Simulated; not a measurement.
# BiKS2, r2SCAN: a self-consistent calculation at fixed positions

Program: an electronic-structure code (development build), plane waves with its own PAW datasets. The cell is a known structure type with other elements put in, at an estimated volume. It was generated, and needn't be a real material.

## Input

Lengths are in Å, energies in eV and positions fractional. Keys for the starting density, mixing and convergence are left out.

```yaml
crystal:
  lattice:
    - [4.159429, 0.0, 0.0]
    - [-2.079714, 3.602175, 0.0]
    - [-2.079714, 1.200722, 7.487346]
  atoms:
    - { symbol: Bi, position: [0.5, 0.5, 0.5] }
    - { symbol: K, position: [0.0, 0.0, 0.0] }
    - { symbol: S, position: [0.23852, 0.76148, 0.71556] }
    - { symbol: S, position: [0.76148, 0.23852, 0.28444] }
kpoints:
  mp_grid: { grid: [5, 5, 3], shift: [0.0, 0.0, 0.5] }
magnetization:
  spin_polarized: false
scf:
  occupations: { method: gaussian, width: 0.0398 }
  lower_state_search: "off"
hamiltonian:
  pseudopotentials: { kind: paw }
  xc: r2scan
basis:
  ecutwfc: 500
```

## Result

- Free energy: -15768.8643 eV per cell, -3942.2161 eV per atom (its zero depends on the PAW datasets)
- Energy extrapolated to zero smearing: -15768.8643 eV per cell
- Valence electrons: 36
- k-points at the start of the run: 24
- Spin: not polarised

Electrons near each atom are the smooth valence density's integral over a sphere (radii in Å: Bi 1.40, K 1.40, S 1.32). The spheres may overlap, only waves up to 11 Å⁻¹ are summed, and the values aren't ionic charges.

| Atom | Electrons |
|---|---|
| Bi 1 | 12.54 |
| K 2 | 7.84 |
| S 3 | 5.26 |
| S 4 | 5.26 |

Long-wave Fourier components of the smooth valence density, as the integral over the cell of the density times exp(-iG·r), in electrons:

| h k l | d, Å | Re | Im |
|---|---|---|---|
| 0 0 1 | 7.487 | -7.53 | 0.00 |
| 0 0 2 | 3.744 | 8.84 | 0.00 |
| 1 0 0 | 3.557 | -2.86 | 0.00 |
| 0 1 0 | 3.557 | -2.86 | 0.00 |
| 1 -1 -1 | 3.557 | -2.86 | 0.00 |
| 0 1 1 | 3.430 | 8.04 | 0.00 |
| 1 0 -1 | 3.430 | 8.04 | 0.00 |
| 1 -1 0 | 3.430 | 8.04 | 0.00 |
| 1 0 1 | 3.032 | 18.2 | 0.00 |
| 0 1 -1 | 3.032 | 18.2 | 0.00 |
| 1 -1 -2 | 3.032 | 18.2 | 0.00 |
| 0 1 2 | 2.810 | -0.92 | 0.00 |
| 1 0 -2 | 2.810 | -0.92 | 0.00 |
| 1 -1 1 | 2.810 | -0.92 | 0.00 |

This state isn't known to be the ground state.
